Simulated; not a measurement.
# Tl6As2S6, PBEsol: a self-consistent calculation at fixed positions

Program: an electronic-structure code (development build), plane waves with its own PAW datasets. The cell is a slab in vacuum. It was generated, and needn't be a real material.

## Input

Lengths are in Å, energies in eV and positions fractional. Keys for the starting density, mixing and convergence are left out.

```yaml
crystal:
  lattice:
    - [5.916427, 0.0, 0.0]
    - [1.627812, -5.91616, 0.0]
    - [0.0, 0.0, 20.830837]
  atoms:
    - { symbol: Tl, position: [0.342109, 0.237693, 0.195549] }
    - { symbol: Tl, position: [0.964481, 0.656569, 0.457298] }
    - { symbol: Tl, position: [0.735591, 0.65276, 0.192592] }
    - { symbol: Tl, position: [0.358904, 0.000893, 0.446452] }
    - { symbol: Tl, position: [0.86706, 0.149278, 0.094715] }
    - { symbol: Tl, position: [0.483794, 0.483896, 0.370776] }
    - { symbol: As, position: [0.383486, 0.626828, 0.054822] }
    - { symbol: As, position: [0.020013, 0.992153, 0.322889] }
    - { symbol: S, position: [0.036048, 0.594064, 0.049901] }
    - { symbol: S, position: [0.596659, 0.054528, 0.301288] }
    - { symbol: S, position: [0.356891, 0.058668, 0.040326] }
    - { symbol: S, position: [0.009927, 0.404774, 0.310285] }
    - { symbol: S, position: [0.102012, 0.843464, 0.219243] }
    - { symbol: S, position: [0.781791, 0.232478, 0.474347] }
kpoints:
  mp_grid: { grid: [3, 3, 1], shift: [0.0, 0.0, 0.0] }
magnetization:
  spin_polarized: false
scf:
  occupations: { method: fermi_dirac, width: 0.0808 }
  lower_state_search: "off"
hamiltonian:
  pseudopotentials: { kind: paw }
  xc: pbesol
basis:
  ecutwfc: 420
```

## Result

- Free energy: -82709.1173 eV per cell, -5907.7941 eV per atom (its zero depends on the PAW datasets)
- Energy extrapolated to zero smearing: -82709.1021 eV per cell
- Valence electrons: 144
- k-points at the start of the run: 5
- Spin: not polarised

Electrons near each atom are the smooth valence density's integral over a sphere (radii in Å: Tl 1.40, As 1.40, S 1.32). The spheres may overlap, only waves up to 11 Å⁻¹ are summed, and the values aren't ionic charges.

| Atom | Electrons |
|---|---|
| Tl 1 | 11.19 |
| Tl 2 | 11.12 |
| Tl 3 | 11.16 |
| Tl 4 | 11.13 |
| Tl 5 | 11.13 |
| Tl 6 | 11.18 |
| As 7 | 13.84 |
| As 8 | 13.77 |
| S 9 | 5.25 |
| S 10 | 5.16 |
| S 11 | 5.00 |
| S 12 | 5.09 |
| S 13 | 5.19 |
| S 14 | 5.04 |

Long-wave Fourier components of the smooth valence density, as its integral over the cell times exp(-iG·r), in electrons:

| h k l | d, Å | Re | Im |
|---|---|---|---|
| 0 0 1 | 20.831 | -3.80 | -87.5 |
| 0 0 2 | 10.415 | 8.63 | 2.14 |
| 0 0 3 | 6.944 | 1.44 | -34.6 |
| 0 1 0 | 5.916 | 3.52 | 2.80 |
| 1 0 0 | 5.704 | 4.00 | -8.22 |
| 0 1 1 | 5.691 | -9.28 | -3.33 |
| 0 1 -1 | 5.691 | -5.59 | 6.01 |
| 1 0 1 | 5.502 | -9.27 | -9.00 |
| 1 0 -1 | 5.502 | -4.44 | -0.76 |
| 0 0 4 | 5.208 | 4.39 | -5.13 |
| 0 1 2 | 5.144 | -6.96 | 14.3 |
| 0 1 -2 | 5.144 | -6.36 | 1.99 |
| 1 0 2 | 5.003 | -2.38 | -3.38 |
| 1 0 -2 | 5.003 | -7.84 | -10.2 |

This state isn't known to be the ground state.
